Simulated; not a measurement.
# H2Cl2Tb2, r2SCAN: a self-consistent calculation at fixed positions

Program: an electronic-structure code (development build), plane waves with its own PAW datasets. The cell is a known structure type with other elements put in, at an estimated volume. It was generated, and needn't be a real material.

## Input

Lengths are in Å, energies in eV and positions fractional. Keys for the starting density, mixing and convergence are left out.

```yaml
crystal:
  lattice:
    - [1.889892, 3.273388, 0.0]
    - [-1.889892, 3.273388, 0.0]
    - [-1.889892, 1.091126, 9.246095]
  atoms:
    - { symbol: H, position: [0.198, 0.604, 0.594] }
    - { symbol: H, position: [0.802, 0.396, 0.406] }
    - { symbol: Cl, position: [0.3893, 0.2214, 0.1679] }
    - { symbol: Cl, position: [0.6107, 0.7786, 0.8321] }
    - { symbol: Tb, position: [0.11723, 0.76554, 0.35169] }
    - { symbol: Tb, position: [0.88277, 0.23446, 0.64831] }
kpoints:
  mp_grid: { grid: [6, 6, 2], shift: [0.0, 0.0, 0.5] }
magnetization:
  spin_polarized: false
scf:
  occupations: { method: fermi_dirac, width: 0.0265 }
  lower_state_search: standard
hamiltonian:
  pseudopotentials: { kind: paw }
  xc: r2scan
basis:
  ecutwfc: 500
```

## Result

- Free energy: -22111.4009 eV per cell, -3685.2335 eV per atom (its zero depends on the PAW datasets)
- Energy extrapolated to zero smearing: -22111.3861 eV per cell
- Valence electrons: 54
- k-points at the start of the run: 21
- Spin: not polarised

Electrons near each atom are the smooth valence density's integral over a sphere (radii in Å: H 0.66, Cl 1.28, Tb 1.40). The spheres may overlap, only waves up to 11 Å⁻¹ are summed, and the values aren't ionic charges.

| Atom | Electrons |
|---|---|
| H 1 | 0.72 |
| H 2 | 0.72 |
| Cl 3 | 6.28 |
| Cl 4 | 6.28 |
| Tb 5 | 16.81 |
| Tb 6 | 16.81 |

Long-wave Fourier components of the smooth valence density, as its integral over the cell times exp(-iG·r), in electrons:

| h k l | d, Å | Re | Im |
|---|---|---|---|
| 0 0 1 | 9.246 | -16.4 | 0.00 |
| 0 0 2 | 4.623 | -13.0 | 0.00 |
| 0 1 1 | 3.251 | 12.6 | 0.00 |
| 1 0 0 | 3.251 | 12.6 | 0.00 |
| 1 1 0 | 3.251 | 12.6 | 0.00 |
| 0 1 0 | 3.186 | 2.51 | 0.00 |
| 1 0 -1 | 3.186 | 2.51 | 0.00 |
| 1 1 1 | 3.186 | 2.51 | 0.00 |
| 0 0 3 | 3.082 | 15.2 | 0.00 |
| 0 1 2 | 2.960 | -28.5 | 0.00 |
| 1 0 1 | 2.960 | -28.5 | 0.00 |
| 1 1 -1 | 2.960 | -28.5 | 0.00 |
| 0 1 -1 | 2.819 | -11.4 | 0.00 |
| 1 0 -2 | 2.819 | -11.4 | 0.00 |

This state isn't known to be the ground state.
